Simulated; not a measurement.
# Co2F4, a composed functional: a self-consistent calculation at fixed positions

Program: an electronic-structure code (development build), plane waves with its own PAW datasets. The cell is a known structure type with other elements put in, at an estimated volume. It was generated, and needn't be a real material.

## Input

Lengths are in Å, energies in eV and positions fractional. Keys for the starting density, mixing and convergence are left out.

```yaml
crystal:
  lattice:
    - [4.388196, 0.0, 0.0]
    - [0.0, 4.388196, 0.0]
    - [0.0, 0.0, 2.896987]
  atoms:
    - { symbol: Co, position: [0.0, 0.0, 0.0], spin: 3.0 }
    - { symbol: Co, position: [0.5, 0.5, 0.5], spin: -3.0 }
    - { symbol: F, position: [0.303, 0.303, 0.0] }
    - { symbol: F, position: [0.197, 0.803, 0.5] }
    - { symbol: F, position: [0.697, 0.697, 0.0] }
    - { symbol: F, position: [0.803, 0.197, 0.5] }
kpoints:
  mp_grid: { grid: [3, 3, 4], shift: [0, 0, 0] }
magnetization:
  spin_polarized: true
scf:
  occupations: { method: cold, width: 0.1194 }
hamiltonian:
  pseudopotentials: { kind: paw }
  xc: { preset: r2scan0, exx: 0.132 }
basis:
  ecutwfc: 500
```

## Result

The hybrid ran on the mesh above. Its free energy and density were then corrected to a 4×4×6 mesh, by adding the change that an r2SCAN run showed between the two meshes.

- Free energy: -13500.4094 eV per cell, -2250.0682 eV per atom (its zero depends on the PAW datasets)
- Valence electrons: 62
- k-points at the start of the run: 12
- Spin: collinear
- Total spin moment of the cell: about 0.0 μB

Electrons near each atom are the smooth valence density's integral over a sphere (radii in Å: Co 1.39, F 0.96). The spheres may overlap, only waves up to 11 Å⁻¹ are summed, and the values aren't ionic charges. The spin moments are the program's own, from other spheres that don't overlap.

| Atom | Electrons | Spin moment, μB |
|---|---|---|
| Co 1 | 17.60 | 2.54 |
| Co 2 | 17.60 | -2.54 |
| F 3 | 6.89 | -0.03 |
| F 4 | 6.89 | 0.03 |
| F 5 | 6.89 | -0.03 |
| F 6 | 6.89 | 0.03 |

Long-wave Fourier components of the smooth valence density, as its integral over the cell times exp(-iG·r), in electrons:

| h k l | d, Å | Re | Im |
|---|---|---|---|
| 1 1 0 | 3.103 | 27.7 | 0.00 |
| 1 -1 0 | 3.103 | 27.7 | 0.00 |
| 0 1 1 | 2.418 | 15.8 | 0.00 |
| 0 1 -1 | 2.418 | 15.8 | 0.00 |
| 1 0 1 | 2.418 | 15.8 | 0.00 |
| 1 0 -1 | 2.418 | 15.8 | 0.00 |
| 0 2 0 | 2.194 | 6.93 | 0.00 |
| 2 0 0 | 2.194 | 6.93 | 0.00 |
| 1 1 1 | 2.118 | -15.2 | 0.00 |
| 1 1 -1 | 2.118 | -15.2 | 0.00 |
| 1 -1 1 | 2.118 | 15.2 | 0.00 |
| 1 -1 -1 | 2.118 | 15.2 | 0.00 |
| 1 2 0 | 1.962 | 9.24 | 0.00 |
| 1 -2 0 | 1.962 | -9.24 | 0.00 |

This state isn't known to be the ground state. A hybrid can settle in a wrong state on a partly filled d or f shell, so these values are doubtful.
